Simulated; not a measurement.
# HoF2, a composed functional: a self-consistent calculation at fixed positions

Program: an electronic-structure code (development build), plane waves with its own PAW datasets. The system is an isolated atom, molecule or cluster in a periodic box.

## Input

Lengths are in Å, energies in eV and positions fractional. Keys for the starting density, mixing and convergence are left out.

```yaml
crystal:
  lattice:
    - [15.995894, 0.0, 0.0]
    - [0.0, 15.995894, 0.0]
    - [0.0, 0.0, 15.995894]
  atoms:
    - { symbol: Ho, position: [0.5, 0.5, 0.5], spin: 4 }
    - { symbol: F, position: [0.631669452, 0.5, 0.591343117] }
    - { symbol: F, position: [0.368330548, 0.5, 0.591343117] }
kpoints:
  mp_grid: { grid: [1, 1, 1], shift: [0, 0, 0] }
magnetization:
  spin_polarized: true
scf:
  occupations: { method: fermi_dirac }
hamiltonian:
  pseudopotentials: { kind: paw }
  xc:
    exchange: pbe
    correlation: pbe
    exx: [{ coeff: 0.235, omega: 0.585 }, { coeff: 0.129 }]
total_charge: -1
basis:
  ecutwfc: 420
```

## Result

- Free energy: -12937.1346 eV per cell, -4312.3782 eV per atom (its zero depends on the PAW datasets)
- Valence electrons: 36
- Spin: collinear
- Total spin moment of the cell: about 4.0 μB

Electrons near each atom are the smooth valence density's integral over a sphere (radii in Å: Ho 1.40, F 0.96). The spheres may overlap, only waves up to 11 Å⁻¹ are summed, and the values aren't ionic charges. The spin moments are the program's own, from other spheres that don't overlap.

| Atom | Electrons | Spin moment, μB |
|---|---|---|
| Ho 1 | 18.77 | 3.14 |
| F 2 | 6.65 | 0.01 |
| F 3 | 6.65 | 0.01 |

Long-wave Fourier components of the smooth valence density, as its integral over the cell times exp(-iG·r), in electrons:

| h k l | d, Å | Re | Im |
|---|---|---|---|
| 0 0 1 | 15.996 | -32.8 | 7.96 |
| 0 1 0 | 15.996 | -35.4 | 0.00 |
| 1 0 0 | 15.996 | -30.4 | 0.00 |
| 0 1 1 | 11.311 | 32.3 | -7.91 |
| 0 1 -1 | 11.311 | 32.3 | 7.91 |
| 1 0 1 | 11.311 | 28.2 | -5.25 |
| 1 0 -1 | 11.311 | 28.2 | 5.25 |
| 1 1 0 | 11.311 | 29.9 | 0.00 |
| 1 -1 0 | 11.311 | 29.9 | 0.00 |
| 1 1 1 | 9.235 | -27.7 | 5.23 |
| 1 1 -1 | 9.235 | -27.7 | -5.23 |
| 1 -1 1 | 9.235 | -27.7 | 5.23 |
| 1 -1 -1 | 9.235 | -27.7 | -5.23 |
| 0 0 2 | 7.998 | 24.8 | -13.0 |

This state isn't known to be the ground state.
